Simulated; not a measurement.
# Yb2Ni4, PBE: a self-consistent calculation at fixed positions

Program: an electronic-structure code (development build), plane waves with its own PAW datasets. The cell is a known structure type with other elements put in, at an estimated volume. It was generated, and needn't be a real material.

## Input

Lengths are in Å, energies in eV and positions fractional. Keys for the starting density, mixing and convergence are left out.

```yaml
crystal:
  lattice:
    - [0.0, 3.88894748, 0.0]
    - [3.88894748, 0.0, 0.0]
    - [3.88894848, 3.88894848, -9.24766659]
  atoms:
    - { symbol: Yb, position: [0.0, 0.0, 0.0], spin: 1.0 }
    - { symbol: Yb, position: [0.0, 0.0, 0.5], spin: 1.0 }
    - { symbol: Ni, position: [0.75, 0.25, 0.25], spin: 2.0 }
    - { symbol: Ni, position: [0.75, 0.25, 0.75], spin: 2.0 }
    - { symbol: Ni, position: [0.25, 0.75, 0.25], spin: 2.0 }
    - { symbol: Ni, position: [0.25, 0.75, 0.75], spin: 2.0 }
kpoints:
  mp_grid: { grid: [5, 5, 2], shift: [0.5, 0.5, 0.5] }
magnetization:
  spin_polarized: true
scf:
  occupations: { method: gaussian, width: 0.0205 }
hamiltonian:
  pseudopotentials: { kind: paw }
  xc: pbe
basis:
  ecutwfc: 420
```

## Result

- Free energy: -50946.6483 eV per cell, -8491.1081 eV per atom (its zero depends on the PAW datasets)
- Energy extrapolated to zero smearing: -50946.6459 eV per cell
- Valence electrons: 120
- k-points at the start of the run: 15
- Spin: collinear
- Total spin moment of the cell: about 1.6 μB

Electrons near each atom are the smooth valence density's integral over a sphere (radii in Å: Yb 1.40, Ni 1.38). The spheres may overlap, only waves up to 11 Å⁻¹ are summed, and the values aren't ionic charges. The spin moments are the program's own, from other spheres that don't overlap.

| Atom | Electrons | Spin moment, μB |
|---|---|---|
| Yb 1 | 22.00 | 0.20 |
| Yb 2 | 22.00 | 0.20 |
| Ni 3 | 17.25 | 0.34 |
| Ni 4 | 17.25 | 0.34 |
| Ni 5 | 17.25 | 0.34 |
| Ni 6 | 17.25 | 0.34 |

Long-wave Fourier components of the smooth valence density, as its integral over the cell times exp(-iG·r), in electrons:

| h k l | d, Å | Re | Im |
|---|---|---|---|
| 0 0 2 | 4.624 | -23.8 | 0.00 |
| 1 0 2 | 3.585 | 36.0 | 0.00 |
| 1 0 0 | 3.585 | 36.0 | 0.00 |
| 0 1 0 | 3.585 | 36.0 | 0.00 |
| 0 1 2 | 3.585 | 36.0 | 0.00 |
| 1 1 2 | 2.750 | -20.6 | 0.00 |
| 1 -1 0 | 2.750 | -20.6 | 0.00 |
| 1 0 4 | 2.416 | 28.3 | 0.00 |
| 1 0 -2 | 2.416 | 28.3 | 0.00 |
| 0 1 4 | 2.416 | 28.3 | 0.00 |
| 0 1 -2 | 2.416 | 28.3 | 0.00 |
| 1 1 4 | 2.364 | 75.4 | 0.00 |
| 1 -1 2 | 2.364 | 75.4 | 0.00 |
| 1 -1 -2 | 2.364 | 75.4 | 0.00 |

This state isn't known to be the ground state.
